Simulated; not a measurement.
# SeLa2, PBEsol: a self-consistent calculation at fixed positions

Program: an electronic-structure code (development build), plane waves with its own PAW datasets. The cell is a known structure type with other elements put in, at an estimated volume. It was generated, and needn't be a real material.

## Input

Lengths are in Å, energies in eV and positions fractional. Keys for the starting density, mixing and convergence are left out.

```yaml
crystal:
  lattice:
    - [0.0, 3.687051, 3.687051]
    - [3.687051, 0.0, 3.687051]
    - [3.687051, 3.687051, 0.0]
  atoms:
    - { symbol: Se, position: [0.0, 0.0, 0.0] }
    - { symbol: La, position: [0.25, 0.25, 0.25] }
    - { symbol: La, position: [0.75, 0.75, 0.75] }
kpoints:
  mp_grid: { grid: [4, 4, 4], shift: [0.0, 0.0, 0.0] }
magnetization:
  spin_polarized: false
scf:
  occupations: { method: fermi_dirac, width: 0.0223 }
  lower_state_search: "off"
hamiltonian:
  pseudopotentials: { kind: paw }
  xc: pbesol
basis:
  ecutwfc: 420
```

## Result

- Free energy: -17749.5769 eV per cell, -5916.5256 eV per atom (its zero depends on the PAW datasets)
- Energy extrapolated to zero smearing: -17749.5703 eV per cell
- Valence electrons: 38
- k-points at the start of the run: 8
- Spin: not polarised

Electrons near each atom are the smooth valence density's integral over a sphere (radii in Å: Se 1.40, La 1.40). The spheres may overlap, only waves up to 11 Å⁻¹ are summed, and the values aren't ionic charges.

| Atom | Electrons |
|---|---|
| Se 1 | 15.04 |
| La 2 | 8.24 |
| La 3 | 8.24 |

Long-wave Fourier components of the smooth valence density, as its integral over the cell times exp(-iG·r), in electrons:

| h k l | d, Å | Re | Im |
|---|---|---|---|
| 0 0 1 | 4.257 | 12.9 | 0.00 |
| 0 1 0 | 4.257 | 12.9 | 0.00 |
| 1 0 0 | 4.257 | 12.9 | 0.00 |
| 1 1 1 | 4.257 | 12.9 | 0.00 |
| 0 1 1 | 3.687 | 1.54 | 0.00 |
| 1 0 1 | 3.687 | 1.54 | 0.00 |
| 1 1 0 | 3.687 | 1.54 | 0.00 |
| 0 1 -1 | 2.607 | 15.9 | 0.00 |
| 1 0 -1 | 2.607 | 15.9 | 0.00 |
| 1 1 2 | 2.607 | 15.9 | 0.00 |
| 1 -1 0 | 2.607 | 15.9 | 0.00 |
| 1 2 1 | 2.607 | 15.9 | 0.00 |
| 2 1 1 | 2.607 | 15.9 | 0.00 |
| 0 1 2 | 2.223 | 8.51 | 0.00 |

This state isn't known to be the ground state.
